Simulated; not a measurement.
# Pr2S4Rb2, r2SCAN: a self-consistent calculation at fixed positions

Program: an electronic-structure code (development build), plane waves with its own PAW datasets. The cell is strained, with displaced atoms. It was generated, and needn't be a real material.

## Input

Lengths are in Å, energies in eV and positions fractional. Keys for the starting density, mixing and convergence are left out.

```yaml
crystal:
  lattice:
    - [6.209321, 3.860049, 0.021795]
    - [-1.931463, 3.620488, 0.01385]
    - [-1.993435, 1.199967, 7.69331]
  atoms:
    - { symbol: Pr, position: [0.211341, 0.239805, 0.471784] }
    - { symbol: Pr, position: [0.734649, 0.745738, 0.490944] }
    - { symbol: S, position: [0.090896, 0.70356, 0.688795] }
    - { symbol: S, position: [0.618504, 0.114451, 0.687754] }
    - { symbol: S, position: [0.400781, 0.830689, 0.327857] }
    - { symbol: S, position: [0.880635, 0.321381, 0.300364] }
    - { symbol: Rb, position: [0.98814, 0.000528, 0.987252] }
    - { symbol: Rb, position: [0.502195, 0.538442, 0.003063] }
kpoints:
  mp_grid: { grid: [3, 5, 3], shift: [0.0, 0.0, 0.5] }
magnetization:
  spin_polarized: false
scf:
  occupations: { method: fermi_dirac, width: 0.0569 }
  lower_state_search: standard
hamiltonian:
  pseudopotentials: { kind: paw }
  xc: r2scan
basis:
  ecutwfc: 500
```

## Result

- Free energy: -24089.5026 eV per cell, -3011.1878 eV per atom (its zero depends on the PAW datasets)
- Energy extrapolated to zero smearing: -24089.3739 eV per cell
- Valence electrons: 68
- k-points at the start of the run: 23
- Spin: not polarised

Electrons near each atom are the smooth valence density's integral over a sphere (radii in Å: Pr 1.40, S 1.32, Rb 1.40). The spheres may overlap, only waves up to 11 Å⁻¹ are summed, and the values aren't ionic charges.

| Atom | Electrons |
|---|---|
| Pr 1 | 10.44 |
| Pr 2 | 10.46 |
| S 3 | 5.39 |
| S 4 | 5.38 |
| S 5 | 5.48 |
| S 6 | 5.47 |
| Rb 7 | 7.48 |
| Rb 8 | 7.47 |

Long-wave Fourier components of the smooth valence density, as the integral over the cell of the density times exp(-iG·r), in electrons:

| h k l | d, Å | Re | Im |
|---|---|---|---|
| 0 0 1 | 7.690 | -15.0 | -1.93 |
| 1 0 0 | 7.212 | 1.69 | 2.23 |
| 1 0 -1 | 5.707 | 0.31 | -0.65 |
| 1 0 1 | 4.904 | -1.80 | 1.11 |
| 0 1 1 | 3.963 | -3.58 | 2.34 |
| 0 1 0 | 3.950 | 2.52 | 2.41 |
| 0 0 2 | 3.845 | 14.4 | 4.20 |
| 1 0 -2 | 3.627 | -2.11 | -0.55 |
| 1 1 0 | 3.625 | -1.42 | -3.91 |
| 2 0 0 | 3.606 | 0.41 | -3.85 |
| 1 1 1 | 3.511 | 9.36 | 3.11 |
| 2 0 -1 | 3.472 | 9.68 | 2.83 |
| 1 -1 -1 | 3.437 | -3.26 | 0.63 |
| 1 -1 0 | 3.324 | 10.6 | 3.56 |

This state isn't known to be the ground state. Spin polarisation was switched off, and a magnetic state may lie much lower.
